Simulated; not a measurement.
# SAu2, PBE: a self-consistent calculation at fixed positions

Program: an electronic-structure code (development build), plane waves with its own PAW datasets. The cell is a known structure type with other elements put in, at an estimated volume. It was generated, and needn't be a real material.

## Input

Lengths are in Å, energies in eV and positions fractional. Keys for the starting density, mixing and convergence are left out.

```yaml
crystal:
  lattice:
    - [1.807833, 3.131257, 0.0]
    - [-1.807833, 3.131257, 0.0]
    - [0.0, 0.0, 4.915212]
  atoms:
    - { symbol: S, position: [0.0, 0.0, 0.0] }
    - { symbol: Au, position: [0.3333, 0.3334, 0.25] }
    - { symbol: Au, position: [0.6667, 0.6666, 0.75] }
kpoints:
  mp_grid: { grid: [6, 6, 4], shift: [0.0, 0.0, 0.0] }
magnetization:
  spin_polarized: false
scf:
  occupations: { method: fermi_dirac }
  lower_state_search: "off"
hamiltonian:
  pseudopotentials: { kind: paw }
  xc: pbe
basis:
  ecutwfc: 420
```

## Result

- Free energy: -27198.8149 eV per cell, -9066.2716 eV per atom (its zero depends on the PAW datasets)
- Energy extrapolated to zero smearing: -27198.7916 eV per cell
- Valence electrons: 44
- k-points at the start of the run: 47
- Spin: not polarised

Electrons near each atom are the smooth valence density's integral over a sphere (radii in Å: S 1.32, Au 1.40). The spheres may overlap, only waves up to 11 Å⁻¹ are summed, and the values aren't ionic charges.

| Atom | Electrons |
|---|---|
| S 1 | 5.71 |
| Au 2 | 17.91 |
| Au 3 | 17.91 |

Long-wave Fourier components of the smooth valence density, as its integral over the cell times exp(-iG·r), in electrons:

| h k l | d, Å | Re | Im |
|---|---|---|---|
| 0 0 1 | 4.915 | 4.29 | 0.00 |
| 0 1 0 | 3.131 | -9.39 | 0.00 |
| 1 0 0 | 3.131 | -9.37 | 0.00 |
| 1 1 0 | 3.131 | -9.37 | 0.00 |
| 0 1 1 | 2.641 | -15.9 | 0.00 |
| 0 1 -1 | 2.641 | 19.8 | 0.00 |
| 1 1 1 | 2.641 | 19.8 | 0.00 |
| 1 1 -1 | 2.641 | -15.9 | 0.00 |
| 1 0 1 | 2.641 | -15.9 | 0.00 |
| 1 0 -1 | 2.641 | 19.8 | 0.00 |
| 0 0 2 | 2.458 | -17.3 | 0.00 |
| 0 1 2 | 1.933 | 7.27 | 0.00 |
| 0 1 -2 | 1.933 | 7.43 | 0.00 |
| 1 0 2 | 1.933 | 7.26 | 0.00 |

This state isn't known to be the ground state.
